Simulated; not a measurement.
# CoV, a composed functional: a self-consistent calculation at fixed positions

Program: an electronic-structure code (development build), plane waves with its own PAW datasets. The cell is a known structure type with other elements put in, at an estimated volume. It was generated, and needn't be a real material.

## Input

Lengths are in Å, energies in eV and positions fractional. Keys for the starting density, mixing and convergence are left out.

```yaml
crystal:
  lattice:
    - [0.0, 2.251077, 2.251077]
    - [2.251077, 0.0, 2.251077]
    - [2.251077, 2.251077, 0.0]
  atoms:
    - { symbol: Co, position: [0.5, 0.5, 0.5] }
    - { symbol: V, position: [0.0, 0.0, 0.0] }
kpoints:
  mp_grid: { grid: [4, 4, 4], shift: [0, 0, 0] }
magnetization:
  spin_polarized: false
scf:
  occupations: { method: gaussian, width: 0.1102 }
hamiltonian:
  pseudopotentials: { kind: paw }
  xc:
    exchange: pbe
    correlation: pbe
    exx: { coeff: 0.308, omega: 0.18 }
basis:
  ecutwfc: 420
```

## Result

The hybrid ran on the mesh above. Its free energy and density were then corrected to a 7×7×7 mesh, by adding the change that a PBE run showed between the two meshes.

- Free energy: -8032.4548 eV per cell, -4016.2274 eV per atom (its zero depends on the PAW datasets)
- Valence electrons: 30
- k-points at the start of the run: 8
- Spin: not polarised

Electrons near each atom are the smooth valence density's integral over a sphere (radii in Å: Co 1.39, V 1.40). The spheres may overlap, only waves up to 11 Å⁻¹ are summed, and the values aren't ionic charges.

| Atom | Electrons |
|---|---|
| Co 1 | 17.73 |
| V 2 | 12.77 |

Long-wave Fourier components of the smooth valence density, as its integral over the cell times exp(-iG·r), in electrons:

| h k l | d, Å | Re | Im |
|---|---|---|---|
| 0 0 1 | 2.599 | -4.33 | 0.00 |
| 0 1 0 | 2.599 | -4.33 | 0.00 |
| 1 0 0 | 2.599 | -4.33 | 0.00 |
| 1 1 1 | 2.599 | -4.33 | 0.00 |
| 0 1 1 | 2.251 | 17.0 | 0.00 |
| 1 0 1 | 2.251 | 17.0 | 0.00 |
| 1 1 0 | 2.251 | 17.0 | 0.00 |
| 0 1 -1 | 1.592 | 11.7 | 0.00 |
| 1 0 -1 | 1.592 | 11.7 | 0.00 |
| 1 1 2 | 1.592 | 11.7 | 0.00 |
| 1 -1 0 | 1.592 | 11.7 | 0.00 |
| 1 2 1 | 1.592 | 11.7 | 0.00 |
| 2 1 1 | 1.592 | 11.7 | 0.00 |
| 0 1 2 | 1.357 | -3.11 | 0.00 |

This state isn't known to be the ground state.
